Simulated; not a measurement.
# ZnCu2S4, r2SCAN +U: a self-consistent calculation at fixed positions

Program: an electronic-structure code (development build), plane waves with its own PAW datasets. The cell is a known structure type with other elements put in, then strained and with its atoms displaced. It was generated, and needn't be a real material.

## Input

Lengths are in Å, energies in eV and positions fractional. Keys for the starting density, mixing and convergence are left out.

```yaml
crystal:
  lattice:
    - [-0.011029, 5.501915, -0.001906]
    - [5.516735, -0.011029, 0.00601]
    - [2.747295, 2.747206, -5.081909]
  atoms:
    - { symbol: Zn, position: [0.99679, 0.023274, 0.985649] }
    - { symbol: Cu, position: [0.017291, 0.570759, 0.949943], spin: 1.0 }
    - { symbol: Cu, position: [0.465534, 0.010255, 0.005109], spin: 1.0 }
    - { symbol: S, position: [0.390501, 0.403537, 0.74494] }
    - { symbol: S, position: [0.618712, 0.107802, 0.250241] }
    - { symbol: S, position: [0.838213, 0.860886, 0.789993] }
    - { symbol: S, position: [0.066277, 0.627754, 0.259388] }
kpoints:
  mp_grid: { grid: [4, 4, 4], shift: [0.0, 0.5, 0.0] }
magnetization:
  spin_polarized: true
scf:
  occupations: { method: methfessel_paxton, width: 0.0116 }
hamiltonian:
  pseudopotentials: { kind: paw }
  xc: r2scan
  hubbard: { projectors: atomic, sites: [{ species: Cu, l: d, u_eff: 2.4 }] }
basis:
  ecutwfc: 500
```

## Result

- Free energy: -20210.0277 eV per cell, -2887.1468 eV per atom (its zero depends on the PAW datasets)
- Energy extrapolated to zero smearing: -20210.0277 eV per cell
- Valence electrons: 74
- k-points at the start of the run: 32
- Spin: collinear
- Total spin moment of the cell: about 0.4 μB

Electrons near each atom are the smooth valence density's integral over a sphere (radii in Å: Zn 1.40, Cu 1.40, S 1.32). The spheres may overlap, only waves up to 11 Å⁻¹ are summed, and the values aren't ionic charges. The spin moments are the program's own, from other spheres that don't overlap.

| Atom | Electrons | Spin moment, μB |
|---|---|---|
| Zn 1 | 11.72 | 0.00 |
| Cu 2 | 18.94 | -0.02 |
| Cu 3 | 18.69 | 0.06 |
| S 4 | 5.18 | 0.10 |
| S 5 | 5.15 | 0.16 |
| S 6 | 5.47 | -0.03 |
| S 7 | 5.20 | -0.01 |

Long-wave Fourier components of the smooth valence density, as its integral over the cell times exp(-iG·r), in electrons:

| h k l | d, Å | Re | Im |
|---|---|---|---|
| 0 0 1 | 5.084 | 44.2 | 5.49 |
| 0 1 0 | 4.853 | 11.2 | 5.95 |
| 0 1 1 | 4.845 | 10.8 | -0.50 |
| 1 0 1 | 4.840 | 10.8 | 0.68 |
| 1 0 0 | 4.838 | 10.1 | -3.12 |
| 1 -1 0 | 3.904 | -20.8 | -8.46 |
| 1 1 1 | 3.888 | -21.9 | 3.77 |
| 1 -1 1 | 3.099 | -18.4 | 0.24 |
| 1 -1 -1 | 3.093 | -18.0 | -14.5 |
| 1 1 0 | 3.090 | -20.0 | 14.8 |
| 1 1 2 | 3.087 | -20.8 | -12.5 |
| 0 1 -1 | 2.891 | 12.6 | 8.57 |
| 1 0 2 | 2.887 | 5.62 | 6.60 |
| 0 1 2 | 2.885 | 7.55 | -3.97 |

This state isn't known to be the ground state.
